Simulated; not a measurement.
# Ga3SeLi4S8, r2SCAN: a self-consistent calculation at fixed positions

Program: an electronic-structure code (development build), plane waves with its own PAW datasets. The cell is a crystal's, with a point defect. It was generated, and needn't be a real material.

## Input

Lengths are in Å, energies in eV and positions fractional. Keys for the starting density, mixing and convergence are left out.

```yaml
crystal:
  lattice:
    - [6.72509, 0.173971, 0.092552]
    - [0.210019, 8.194013, 0.046673]
    - [0.088349, 0.036906, 6.119094]
  atoms:
    - { symbol: Ga, position: [0.103372, 0.86556, 0.642786] }
    - { symbol: Se, position: [0.926291, 0.116471, 0.125109] }
    - { symbol: Ga, position: [0.445554, 0.402447, 0.102691] }
    - { symbol: Ga, position: [0.520409, 0.628009, 0.60161] }
    - { symbol: Li, position: [0.441308, 0.909673, 0.112409] }
    - { symbol: Li, position: [0.589973, 0.089393, 0.632818] }
    - { symbol: Li, position: [0.11106, 0.37397, 0.568595] }
    - { symbol: Li, position: [0.925619, 0.575084, 0.145441] }
    - { symbol: S, position: [0.048266, 0.828316, 0.955191] }
    - { symbol: S, position: [0.930316, 0.114184, 0.459704] }
    - { symbol: S, position: [0.415664, 0.404923, 0.466055] }
    - { symbol: S, position: [0.588998, 0.619241, 0.982343] }
    - { symbol: S, position: [0.904055, 0.612801, 0.42661] }
    - { symbol: S, position: [0.036867, 0.341175, 0.030682] }
    - { symbol: S, position: [0.575909, 0.139564, 0.975013] }
    - { symbol: S, position: [0.393317, 0.86268, 0.543647] }
kpoints:
  mp_grid: { grid: [3, 3, 3], shift: [0.5, 0.5, 0.0] }
magnetization:
  spin_polarized: false
scf:
  occupations: { method: fermi_dirac }
  lower_state_search: "off"
hamiltonian:
  pseudopotentials: { kind: paw }
  xc: r2scan
basis:
  ecutwfc: 500
```

## Result

- Free energy: -24924.1052 eV per cell, -1557.7566 eV per atom (its zero depends on the PAW datasets)
- Energy extrapolated to zero smearing: -24924.0473 eV per cell
- Valence electrons: 115
- k-points at the start of the run: 14
- Spin: not polarised

Electrons near each atom are the smooth valence density's integral over a sphere (radii in Å: Ga 1.40, Se 1.40, Li 1.40, S 1.32). The spheres may overlap, only waves up to 11 Å⁻¹ are summed, and the values aren't ionic charges.

| Atom | Electrons |
|---|---|
| Ga 1 | 12.67 |
| Se 2 | 15.42 |
| Ga 3 | 12.14 |
| Ga 4 | 12.31 |
| Li 5 | 2.63 |
| Li 6 | 2.94 |
| Li 7 | 2.85 |
| Li 8 | 4.05 |
| S 9 | 5.57 |
| S 10 | 5.55 |
| S 11 | 5.52 |
| S 12 | 5.40 |
| S 13 | 5.37 |
| S 14 | 5.47 |
| S 15 | 5.38 |
| S 16 | 5.74 |

Long-wave Fourier components of the smooth valence density, as its integral over the cell times exp(-iG·r), in electrons:

| h k l | d, Å | Re | Im |
|---|---|---|---|
| 0 1 0 | 8.185 | -0.91 | 1.08 |
| 1 0 0 | 6.716 | 0.89 | -1.33 |
| 0 0 1 | 6.117 | 2.95 | -3.20 |
| 1 1 0 | 5.328 | 31.8 | -2.38 |
| 1 -1 0 | 5.067 | 19.0 | 5.26 |
| 0 1 1 | 4.925 | -18.5 | -15.7 |
| 0 1 -1 | 4.875 | 22.3 | -23.8 |
| 1 0 1 | 4.586 | 10.9 | 1.18 |
| 1 0 -1 | 4.461 | -4.33 | 13.4 |
| 0 2 0 | 4.093 | 3.97 | -3.69 |
| 1 1 1 | 4.076 | 4.85 | 10.5 |
| 1 1 -1 | 3.961 | -2.88 | 6.07 |
| 1 -1 1 | 3.930 | 12.1 | -1.44 |
| 1 -1 -1 | 3.875 | -7.13 | 7.67 |

This state isn't known to be the ground state.
